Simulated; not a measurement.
# EuCoAl4Si2, r2SCAN: a self-consistent calculation at fixed positions

Program: an electronic-structure code (development build), plane waves with its own PAW datasets. The cell is a known structure type with other elements put in, at an estimated volume. It was generated, and needn't be a real material.

## Input

Lengths are in Å, energies in eV and positions fractional. Keys for the starting density, mixing and convergence are left out.

```yaml
crystal:
  lattice:
    - [4.184178, 0.0, 0.0]
    - [0.0, 4.184178, 0.0]
    - [0.0, 0.0, 8.305233]
  atoms:
    - { symbol: Eu, position: [0.0, 0.0, 0.5] }
    - { symbol: Co, position: [0.0, 0.0, 0.0] }
    - { symbol: Al, position: [0.0, 0.5, 0.168] }
    - { symbol: Al, position: [0.5, 0.0, 0.168] }
    - { symbol: Al, position: [0.0, 0.5, 0.832] }
    - { symbol: Al, position: [0.5, 0.0, 0.832] }
    - { symbol: Si, position: [0.5, 0.5, 0.3574] }
    - { symbol: Si, position: [0.5, 0.5, 0.6426] }
kpoints:
  mp_grid: { grid: [4, 4, 2], shift: [0.5, 0.5, 0.0] }
magnetization:
  spin_polarized: false
scf:
  occupations: { method: fermi_dirac }
  lower_state_search: standard
hamiltonian:
  pseudopotentials: { kind: paw }
  xc: r2scan
basis:
  ecutwfc: 500
```

## Result

- Free energy: -17347.4782 eV per cell, -2168.4348 eV per atom (its zero depends on the PAW datasets)
- Energy extrapolated to zero smearing: -17347.3812 eV per cell
- Valence electrons: 54
- k-points at the start of the run: 16 (the crystal's symmetry wasn't imposed)
- Spin: not polarised

Electrons near each atom are the smooth valence density's integral over a sphere (radii in Å: Eu 1.40, Co 1.39, Al 1.40, Si 1.40). The spheres may overlap, only waves up to 11 Å⁻¹ are summed, and the values aren't ionic charges.

| Atom | Electrons |
|---|---|
| Eu 1 | 14.73 |
| Co 2 | 16.96 |
| Al 3 | 2.16 |
| Al 4 | 2.16 |
| Al 5 | 2.16 |
| Al 6 | 2.16 |
| Si 7 | 3.51 |
| Si 8 | 3.51 |

Long-wave Fourier components of the smooth valence density, as its integral over the cell times exp(-iG·r), in electrons:

| h k l | d, Å | Re | Im |
|---|---|---|---|
| 0 0 1 | 8.305 | 1.44 | 0.00 |
| 0 1 0 | 4.184 | 22.6 | 0.00 |
| 1 0 0 | 4.184 | 22.6 | 0.00 |
| 0 0 2 | 4.153 | 23.2 | 0.00 |
| 0 1 1 | 3.737 | 4.89 | 0.00 |
| 0 1 -1 | 3.737 | 4.89 | 0.00 |
| 1 0 1 | 3.737 | 4.90 | 0.00 |
| 1 0 -1 | 3.737 | 4.90 | 0.00 |
| 1 1 0 | 2.959 | 22.3 | 0.00 |
| 1 -1 0 | 2.959 | 22.3 | 0.00 |
| 0 1 2 | 2.947 | 22.4 | 0.00 |
| 0 1 -2 | 2.947 | 22.4 | 0.00 |
| 1 0 2 | 2.947 | 22.4 | 0.00 |
| 1 0 -2 | 2.947 | 22.4 | 0.00 |

This state isn't known to be the ground state.
